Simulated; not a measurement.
# Se2Mn2, Hartree-Fock: a self-consistent calculation at fixed positions

Program: an electronic-structure code (development build), plane waves with its own PAW datasets. The cell is strained, with displaced atoms. It was generated, and needn't be a real material.

## Input

Lengths are in Å, energies in eV and positions fractional. Keys for the starting density, mixing and convergence are left out.

```yaml
crystal:
  lattice:
    - [-2.743661, 5.682826, 2.943778]
    - [2.696823, 0.086987, 2.722966]
    - [2.746881, 2.824559, 0.036929]
  atoms:
    - { symbol: Se, position: [0.262381, 0.712299, 0.476491] }
    - { symbol: Se, position: [0.728459, 0.23184, 0.537172] }
    - { symbol: Mn, position: [0.985392, 0.969335, 0.986937], spin: 4.5 }
    - { symbol: Mn, position: [0.526295, 0.515803, 0.938913], spin: -4.5 }
kpoints:
  mp_grid: { grid: [3, 6, 6], shift: [0, 0, 0] }
magnetization:
  spin_polarized: true
scf:
  occupations: { method: fermi_dirac, width: 0.0512 }
hamiltonian:
  pseudopotentials: { kind: paw }
  xc: hf
basis:
  ecutwfc: 420
```

## Result

- Free energy: -18606.0775 eV per cell, -4651.5194 eV per atom (its zero depends on the PAW datasets)
- Energy extrapolated to zero smearing: -18606.0775 eV per cell
- Valence electrons: 62
- k-points at the start of the run: 56
- Spin: collinear
- Total spin moment of the cell: about 0.0 μB

Electrons near each atom are the smooth valence density's integral over a sphere (radii in Å: Se 1.40, Mn 1.40). The spheres may overlap, only waves up to 11 Å⁻¹ are summed, and the values aren't ionic charges. The spin moments are the program's own, from other spheres that don't overlap.

| Atom | Electrons | Spin moment, μB |
|---|---|---|
| Se 1 | 15.21 | -0.01 |
| Se 2 | 15.38 | 0.00 |
| Mn 3 | 13.56 | 4.74 |
| Mn 4 | 13.81 | -4.59 |

Long-wave Fourier components of the smooth valence density, as its integral over the cell times exp(-iG·r), in electrons:

| h k l | d, Å | Re | Im |
|---|---|---|---|
| 1 0 0 | 6.539 | -3.02 | 3.26 |
| 1 0 1 | 3.342 | -1.93 | -0.47 |
| 0 1 1 | 3.307 | 5.79 | 0.68 |
| 2 0 0 | 3.269 | -1.92 | -2.86 |
| 0 1 0 | 3.254 | -1.58 | 2.85 |
| 1 1 1 | 3.231 | -1.90 | 1.47 |
| 0 0 1 | 3.178 | -1.95 | 5.87 |
| 1 -1 0 | 3.101 | -0.99 | 1.50 |
| 2 0 1 | 2.808 | 40.4 | 3.44 |
| 1 1 0 | 2.756 | 39.0 | 4.35 |
| 1 -1 -1 | 2.733 | 37.4 | -7.99 |
| 2 1 1 | 2.609 | -1.79 | 4.46 |
| 1 0 -1 | 2.538 | 7.04 | 5.36 |
| 2 -1 0 | 2.497 | 5.38 | 1.39 |

This state isn't known to be the ground state.
